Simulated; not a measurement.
# NiRh2Se4, PBE: a self-consistent calculation at fixed positions

Program: an electronic-structure code (development build), plane waves with its own PAW datasets. The cell matches entry 1008058 of the Crystallography Open Database, at 1.005 times its volume per atom.

## Input

Lengths are in Å, energies in eV and positions fractional. Keys for the starting density, mixing and convergence are left out.

```yaml
crystal:
  lattice:
    - [0.0, 3.654991, 0.0]
    - [6.292242, 0.0, 0.0]
    - [-2.933859, 1.827496, -5.426607]
  atoms:
    - { symbol: Ni, position: [0.0, 0.0, 0.0] }
    - { symbol: Rh, position: [0.266, 0.712, 0.468] }
    - { symbol: Rh, position: [0.734, 0.288, 0.532] }
    - { symbol: Se, position: [0.366, 0.981, 0.268] }
    - { symbol: Se, position: [0.634, 0.019, 0.732] }
    - { symbol: Se, position: [0.882, 0.455, 0.236] }
    - { symbol: Se, position: [0.118, 0.545, 0.764] }
kpoints:
  mp_grid: { grid: [5, 3, 4], shift: [0.0, 0.0, 0.0] }
magnetization:
  spin_polarized: false
scf:
  occupations: { method: fermi_dirac }
  lower_state_search: "off"
hamiltonian:
  pseudopotentials: { kind: paw }
  xc: pbe
total_charge: -1
basis:
  ecutwfc: 420
```

## Result

- Free energy: -40510.2198 eV per cell, -5787.1743 eV per atom (its zero depends on the PAW datasets)
- Energy extrapolated to zero smearing: -40510.1572 eV per cell
- Valence electrons: 117
- k-points at the start of the run: 31
- Spin: not polarised

Electrons near each atom are the smooth valence density's integral over a sphere (radii in Å: Ni 1.38, Rh 1.40, Se 1.40). The spheres may overlap, only waves up to 11 Å⁻¹ are summed, and the values aren't ionic charges.

| Atom | Electrons |
|---|---|
| Ni 1 | 17.77 |
| Rh 2 | 16.57 |
| Rh 3 | 16.57 |
| Se 4 | 15.21 |
| Se 5 | 15.21 |
| Se 6 | 15.29 |
| Se 7 | 15.29 |

Long-wave Fourier components of the smooth valence density, as its integral over the cell times exp(-iG·r), in electrons:

| h k l | d, Å | Re | Im |
|---|---|---|---|
| 0 1 0 | 5.535 | 10.4 | 0.00 |
| 0 0 1 | 5.427 | -12.9 | 0.00 |
| 0 1 -1 | 5.351 | 16.4 | 0.00 |
| 1 0 1 | 3.464 | 13.7 | 0.00 |
| 1 0 0 | 3.464 | 13.7 | 0.00 |
| 0 1 1 | 3.190 | 15.6 | 0.00 |
| 1 -1 1 | 3.160 | 11.6 | 0.00 |
| 1 1 0 | 3.160 | 11.6 | 0.00 |
| 0 2 -1 | 3.144 | 17.4 | 0.00 |
| 0 1 -2 | 3.084 | 18.5 | 0.00 |
| 0 2 0 | 2.768 | 32.7 | 0.00 |
| 1 1 1 | 2.754 | -39.4 | 0.00 |
| 1 -1 0 | 2.754 | -39.4 | 0.00 |
| 0 0 2 | 2.713 | -8.68 | 0.00 |

This state isn't known to be the ground state.
